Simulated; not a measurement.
# Cu4Zn2Si2S8, a composed functional: a self-consistent calculation at fixed positions

Program: an electronic-structure code (development build), plane waves with its own PAW datasets. The cell is strained, with displaced atoms. It was generated, and needn't be a real material.

## Input

Lengths are in Å, energies in eV and positions fractional. Keys for the starting density, mixing and convergence are left out.

```yaml
crystal:
  lattice:
    - [7.179992, 0.092594, 0.109309]
    - [0.07968, 6.413305, 0.192646]
    - [0.090232, 0.184799, 6.170208]
  atoms:
    - { symbol: Cu, position: [0.243522, 0.175232, 0.334936] }
    - { symbol: Cu, position: [0.248538, 0.824689, 0.84483] }
    - { symbol: Cu, position: [0.747925, 0.17559, 0.341123] }
    - { symbol: Cu, position: [0.748971, 0.8245, 0.842182] }
    - { symbol: Zn, position: [0.002021, 0.340838, 0.840861] }
    - { symbol: Zn, position: [0.500351, 0.6539, 0.333746] }
    - { symbol: Si, position: [0.001551, 0.675429, 0.343962] }
    - { symbol: Si, position: [0.497136, 0.329395, 0.840598] }
    - { symbol: S, position: [0.006185, 0.368006, 0.465723] }
    - { symbol: S, position: [0.50353, 0.63263, 0.960801] }
    - { symbol: S, position: [0.995959, 0.679301, 0.99764] }
    - { symbol: S, position: [0.496783, 0.324477, 0.501984] }
    - { symbol: S, position: [0.265322, 0.179567, 0.960062] }
    - { symbol: S, position: [0.226133, 0.832239, 0.453034] }
    - { symbol: S, position: [0.738368, 0.172945, 0.956353] }
    - { symbol: S, position: [0.759267, 0.819325, 0.455946] }
kpoints:
  mp_grid: { grid: [3, 3, 3], shift: [0.5, 0.0, 0.0] }
magnetization:
  spin_polarized: false
scf:
  occupations: { method: cold, width: 0.1639 }
  lower_state_search: "off"
hamiltonian:
  pseudopotentials: { kind: paw }
  xc: { exchange: { pbe: 0.61, rpbe: 0.39 }, correlation: lda }
basis:
  ecutwfc: 420
```

## Result

- Free energy: -42017.0970 eV per cell, -2626.0686 eV per atom (its zero depends on the PAW datasets)
- Energy extrapolated to zero smearing: -42017.0970 eV per cell
- Valence electrons: 156
- k-points at the start of the run: 14
- Spin: not polarised

Electrons near each atom are the smooth valence density's integral over a sphere (radii in Å: Cu 1.40, Zn 1.40, Si 1.40, S 1.32). The spheres may overlap, only waves up to 11 Å⁻¹ are summed, and the values aren't ionic charges.

| Atom | Electrons |
|---|---|
| Cu 1 | 18.81 |
| Cu 2 | 18.72 |
| Cu 3 | 18.65 |
| Cu 4 | 18.80 |
| Zn 5 | 11.52 |
| Zn 6 | 11.46 |
| Si 7 | 4.37 |
| Si 8 | 4.35 |
| S 9 | 5.70 |
| S 10 | 5.68 |
| S 11 | 5.71 |
| S 12 | 5.69 |
| S 13 | 5.71 |
| S 14 | 5.65 |
| S 15 | 5.64 |
| S 16 | 5.66 |

Long-wave Fourier components of the smooth valence density, as its integral over the cell times exp(-iG·r), in electrons:

| h k l | d, Å | Re | Im |
|---|---|---|---|
| 1 0 0 | 7.176 | 0.76 | -0.17 |
| 0 1 0 | 6.403 | 15.2 | -0.13 |
| 0 0 1 | 6.160 | 1.42 | -0.81 |
| 1 1 0 | 4.836 | -0.02 | -10.3 |
| 1 0 1 | 4.742 | 5.92 | 10.1 |
| 1 -1 0 | 4.722 | 1.50 | 10.3 |
| 1 0 -1 | 4.609 | 7.07 | -11.2 |
| 0 1 1 | 4.577 | -29.8 | 20.5 |
| 0 1 -1 | 4.313 | 30.5 | 20.8 |
| 1 1 1 | 3.928 | -4.74 | -7.11 |
| 1 -1 -1 | 3.793 | -3.40 | 6.93 |
| 1 -1 1 | 3.703 | -3.54 | -6.72 |
| 1 1 -1 | 3.690 | -3.16 | 6.24 |
| 2 0 0 | 3.588 | -41.2 | -2.99 |

This state isn't known to be the ground state.
